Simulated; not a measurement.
# MgCNi3, r2SCAN: a self-consistent calculation at fixed positions

Program: an electronic-structure code (development build), plane waves with its own PAW datasets. The cell matches entry 1100063 of the Crystallography Open Database, at 1.035 times its volume per atom.

## Input

Lengths are in Å, energies in eV and positions fractional. Keys for the starting density, mixing and convergence are left out.

```yaml
crystal:
  lattice:
    - [3.852274, 0.0, 0.0]
    - [0.0, 3.852274, 0.0]
    - [0.0, 0.0, 3.852274]
  atoms:
    - { symbol: Mg, position: [0.0, 0.0, 0.0] }
    - { symbol: C, position: [0.5, 0.5, 0.5] }
    - { symbol: Ni, position: [0.0, 0.5, 0.5] }
    - { symbol: Ni, position: [0.5, 0.0, 0.5] }
    - { symbol: Ni, position: [0.5, 0.5, 0.0] }
kpoints:
  mp_grid: { grid: [5, 5, 5], shift: [0.0, 0.0, 0.0] }
magnetization:
  spin_polarized: false
scf:
  occupations: { method: fermi_dirac, width: 0.0144 }
  lower_state_search: "off"
hamiltonian:
  pseudopotentials: { kind: paw }
  xc: r2scan
basis:
  ecutwfc: 500
```

## Result

- Free energy: -19714.3648 eV per cell, -3942.8730 eV per atom (its zero depends on the PAW datasets)
- Energy extrapolated to zero smearing: -19714.3611 eV per cell
- Valence electrons: 68
- k-points at the start of the run: 10
- Spin: not polarised

Electrons near each atom are the smooth valence density's integral over a sphere (radii in Å: Mg 1.40, C 1.06, Ni 1.38). The spheres may overlap, only waves up to 11 Å⁻¹ are summed, and the values aren't ionic charges.

| Atom | Electrons |
|---|---|
| Mg 1 | 9.17 |
| C 2 | 4.04 |
| Ni 3 | 18.13 |
| Ni 4 | 18.13 |
| Ni 5 | 18.13 |

Long-wave Fourier components of the smooth valence density, as its integral over the cell times exp(-iG·r), in electrons:

| h k l | d, Å | Re | Im |
|---|---|---|---|
| 0 0 1 | 3.852 | -10.0 | 0.00 |
| 0 1 0 | 3.852 | -10.0 | 0.00 |
| 1 0 0 | 3.852 | -10.0 | 0.00 |
| 0 1 1 | 2.724 | -4.16 | 0.00 |
| 0 1 -1 | 2.724 | -4.16 | 0.00 |
| 1 0 1 | 2.724 | -4.16 | 0.00 |
| 1 0 -1 | 2.724 | -4.16 | 0.00 |
| 1 1 0 | 2.724 | -4.16 | 0.00 |
| 1 -1 0 | 2.724 | -4.16 | 0.00 |
| 1 1 1 | 2.224 | 38.7 | 0.00 |
| 1 1 -1 | 2.224 | 38.7 | 0.00 |
| 1 -1 1 | 2.224 | 38.7 | 0.00 |
| 1 -1 -1 | 2.224 | 38.7 | 0.00 |
| 0 0 2 | 1.926 | 37.2 | 0.00 |

This state isn't known to be the ground state.
